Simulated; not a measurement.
# Tb2Cr2O8, PBE: a self-consistent calculation at fixed positions

Program: an electronic-structure code (development build), plane waves with its own PAW datasets. The cell is a known structure type with other elements put in, at an estimated volume. It was generated, and needn't be a real material.

## Input

Lengths are in Å, energies in eV and positions fractional. Keys for the starting density, mixing and convergence are left out.

```yaml
crystal:
  lattice:
    - [-3.556592, 3.556592, 3.12602]
    - [3.556592, -3.556592, 3.12602]
    - [3.556592, 3.556592, -3.12602]
  atoms:
    - { symbol: Tb, position: [0.0, 0.0, 0.0] }
    - { symbol: Tb, position: [0.75, 0.25, 0.5] }
    - { symbol: Cr, position: [0.5, 0.5, 0.0] }
    - { symbol: Cr, position: [0.25, 0.75, 0.5] }
    - { symbol: O, position: [0.514, 0.332, 0.182] }
    - { symbol: O, position: [0.082, 0.4, 0.318] }
    - { symbol: O, position: [0.15, 0.332, 0.818] }
    - { symbol: O, position: [0.082, 0.764, 0.682] }
    - { symbol: O, position: [0.236, 0.918, 0.318] }
    - { symbol: O, position: [0.668, 0.486, 0.818] }
    - { symbol: O, position: [0.6, 0.918, 0.682] }
    - { symbol: O, position: [0.668, 0.85, 0.182] }
kpoints:
  mp_grid: { grid: [4, 4, 4], shift: [0.5, 0.5, 0.5] }
magnetization:
  spin_polarized: false
scf:
  occupations: { method: fermi_dirac }
  lower_state_search: "off"
hamiltonian:
  pseudopotentials: { kind: paw }
  xc: pbe
basis:
  ecutwfc: 420
```

## Result

- Free energy: -31182.9561 eV per cell, -2598.5797 eV per atom (its zero depends on the PAW datasets)
- Energy extrapolated to zero smearing: -31182.1248 eV per cell
- Valence electrons: 114
- k-points at the start of the run: 11
- Spin: not polarised

Electrons near each atom are the smooth valence density's integral over a sphere (radii in Å: Tb 1.40, Cr 1.40, O 0.95). The spheres may overlap, only waves up to 11 Å⁻¹ are summed, and the values aren't ionic charges.

| Atom | Electrons |
|---|---|
| Tb 1 | 16.92 |
| Tb 2 | 16.92 |
| Cr 3 | 16.59 |
| Cr 4 | 16.59 |
| O 5 | 5.74 |
| O 6 | 5.74 |
| O 7 | 5.74 |
| O 8 | 5.74 |
| O 9 | 5.74 |
| O 10 | 5.74 |
| O 11 | 5.74 |
| O 12 | 5.74 |

Long-wave Fourier components of the smooth valence density, as its integral over the cell times exp(-iG·r), in electrons:

| h k l | d, Å | Re | Im |
|---|---|---|---|
| 0 1 0 | 4.696 | 1.54 | -1.54 |
| 1 0 -1 | 4.696 | 1.54 | -1.54 |
| 0 1 -1 | 4.696 | 1.54 | 1.54 |
| 1 0 0 | 4.696 | 1.54 | 1.54 |
| 1 -1 -1 | 3.557 | 53.0 | 0.00 |
| 1 -1 1 | 3.557 | 53.0 | 0.00 |
| 0 1 1 | 2.835 | -4.70 | -4.70 |
| 0 1 -2 | 2.835 | -4.70 | 4.70 |
| 1 0 1 | 2.835 | -4.70 | 4.70 |
| 1 0 -2 | 2.835 | -4.70 | -4.70 |
| 1 -2 0 | 2.835 | -4.70 | 4.70 |
| 1 -2 1 | 2.835 | -4.70 | -4.70 |
| 2 -1 0 | 2.835 | -4.70 | 4.70 |
| 2 -1 -1 | 2.835 | -4.70 | -4.70 |

This state isn't known to be the ground state.
